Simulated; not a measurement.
# S2Pr2F2, BLYP: a self-consistent calculation at fixed positions

Program: an electronic-structure code (development build), plane waves with its own PAW datasets. The cell matches entry 1525876 of the Crystallography Open Database, at 0.995 times its volume per atom.

## Input

Lengths are in Å, energies in eV and positions fractional. Keys for the starting density, mixing and convergence are left out.

```yaml
crystal:
  lattice:
    - [3.950553, 0.0, 0.0]
    - [0.0, 3.950553, 0.0]
    - [0.0, 0.0, 6.911496]
  atoms:
    - { symbol: S, position: [0.25, 0.25, 0.6485] }
    - { symbol: S, position: [0.75, 0.75, 0.3515] }
    - { symbol: Pr, position: [0.25, 0.25, 0.231] }
    - { symbol: Pr, position: [0.75, 0.75, 0.769] }
    - { symbol: F, position: [0.75, 0.25, 0.0] }
    - { symbol: F, position: [0.25, 0.75, 0.0] }
kpoints:
  mp_grid: { grid: [5, 5, 3], shift: [0.5, 0.5, 0.0] }
magnetization:
  spin_polarized: false
scf:
  occupations: { method: gaussian, width: 0.1288 }
  lower_state_search: "off"
hamiltonian:
  pseudopotentials: { kind: paw }
  xc: blyp
basis:
  ecutwfc: 420
```

## Result

- Free energy: -17354.0975 eV per cell, -2892.3496 eV per atom (its zero depends on the PAW datasets)
- Energy extrapolated to zero smearing: -17353.9232 eV per cell
- Valence electrons: 52
- k-points at the start of the run: 12
- Spin: not polarised

Electrons near each atom are the smooth valence density's integral over a sphere (radii in Å: S 1.32, Pr 1.40, F 0.96). The spheres may overlap, only waves up to 11 Å⁻¹ are summed, and the values aren't ionic charges.

| Atom | Electrons |
|---|---|
| S 1 | 5.45 |
| S 2 | 5.45 |
| Pr 3 | 10.35 |
| Pr 4 | 10.35 |
| F 5 | 6.73 |
| F 6 | 6.73 |

Long-wave Fourier components of the smooth valence density, as its integral over the cell times exp(-iG·r), in electrons:

| h k l | d, Å | Re | Im |
|---|---|---|---|
| 0 0 1 | 6.912 | 9.67 | 0.00 |
| 0 0 2 | 3.456 | -3.33 | 0.00 |
| 0 1 1 | 3.430 | -7.82 | 0.00 |
| 0 1 -1 | 3.430 | 7.82 | 0.00 |
| 1 0 1 | 3.430 | -7.82 | 0.00 |
| 1 0 -1 | 3.430 | 7.82 | 0.00 |
| 1 1 0 | 2.793 | -4.31 | 0.00 |
| 1 -1 0 | 2.793 | 4.31 | 0.00 |
| 0 1 2 | 2.601 | -5.98 | 0.00 |
| 0 1 -2 | 2.601 | 5.98 | 0.00 |
| 1 0 2 | 2.601 | -5.98 | 0.00 |
| 1 0 -2 | 2.601 | 5.98 | 0.00 |
| 1 1 1 | 2.590 | 11.4 | 0.00 |
| 1 1 -1 | 2.590 | 11.4 | 0.00 |

This state isn't known to be the ground state.
